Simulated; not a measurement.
# Cl8Sc4Zn2, r2SCAN: a self-consistent calculation at fixed positions

Program: an electronic-structure code (development build), plane waves with its own PAW datasets. The cell is a known structure type with other elements put in, at an estimated volume. It was generated, and needn't be a real material.

## Input

Lengths are in Å, energies in eV and positions fractional. Keys for the starting density, mixing and convergence are left out.

```yaml
crystal:
  lattice:
    - [0.0, 5.411009, 5.411009]
    - [5.411009, 0.0, 5.411009]
    - [5.411009, 5.411009, 0.0]
  atoms:
    - { symbol: Cl, position: [0.25286, 0.25286, 0.25286] }
    - { symbol: Cl, position: [0.25858, 0.74714, 0.74714] }
    - { symbol: Cl, position: [0.25286, 0.25286, 0.74142] }
    - { symbol: Cl, position: [0.74714, 0.25858, 0.74714] }
    - { symbol: Cl, position: [0.74142, 0.25286, 0.25286] }
    - { symbol: Cl, position: [0.74714, 0.74714, 0.74714] }
    - { symbol: Cl, position: [0.25286, 0.74142, 0.25286] }
    - { symbol: Cl, position: [0.74714, 0.74714, 0.25858] }
    - { symbol: Sc, position: [0.5, 0.5, 0.5] }
    - { symbol: Sc, position: [0.0, 0.5, 0.5] }
    - { symbol: Sc, position: [0.5, 0.5, 0.0] }
    - { symbol: Sc, position: [0.5, 0.0, 0.5] }
    - { symbol: Zn, position: [0.125, 0.125, 0.125] }
    - { symbol: Zn, position: [0.875, 0.875, 0.875] }
kpoints:
  mp_grid: { grid: [3, 3, 3], shift: [0.0, 0.0, 0.0] }
magnetization:
  spin_polarized: false
scf:
  occupations: { method: fermi_dirac }
  lower_state_search: "off"
hamiltonian:
  pseudopotentials: { kind: paw }
  xc: r2scan
basis:
  ecutwfc: 500
```

## Result

- Free energy: -23899.8059 eV per cell, -1707.1290 eV per atom (its zero depends on the PAW datasets)
- Energy extrapolated to zero smearing: -23899.6479 eV per cell
- Valence electrons: 124
- k-points at the start of the run: 4
- Spin: not polarised

Electrons near each atom are the smooth valence density's integral over a sphere (radii in Å: Cl 1.28, Sc 1.40, Zn 1.40). The spheres may overlap, only waves up to 11 Å⁻¹ are summed, and the values aren't ionic charges.

| Atom | Electrons |
|---|---|
| Cl 1 | 6.31 |
| Cl 2 | 6.31 |
| Cl 3 | 6.31 |
| Cl 4 | 6.31 |
| Cl 5 | 6.31 |
| Cl 6 | 6.31 |
| Cl 7 | 6.31 |
| Cl 8 | 6.31 |
| Sc 9 | 9.50 |
| Sc 10 | 9.50 |
| Sc 11 | 9.50 |
| Sc 12 | 9.50 |
| Zn 13 | 11.29 |
| Zn 14 | 11.29 |

Long-wave Fourier components of the smooth valence density, as its integral over the cell times exp(-iG·r), in electrons:

| h k l | d, Å | Re | Im |
|---|---|---|---|
| 0 0 1 | 6.248 | -4.65 | 0.00 |
| 0 1 0 | 6.248 | -4.65 | 0.00 |
| 1 0 0 | 6.248 | -4.65 | 0.00 |
| 1 1 1 | 6.248 | 4.65 | 0.00 |
| 1 2 1 | 3.826 | -19.1 | 0.00 |
| 2 1 1 | 3.826 | -19.1 | 0.00 |
| 0 1 -1 | 3.826 | 19.1 | 0.00 |
| 1 0 -1 | 3.826 | 19.1 | 0.00 |
| 1 1 2 | 3.826 | -19.1 | 0.00 |
| 1 -1 0 | 3.826 | 19.1 | 0.00 |
| 0 1 2 | 3.263 | -25.6 | 0.00 |
| 0 2 1 | 3.263 | -25.6 | 0.00 |
| 1 0 2 | 3.263 | -25.6 | 0.00 |
| 1 1 -1 | 3.263 | 25.6 | 0.00 |

This state isn't known to be the ground state.
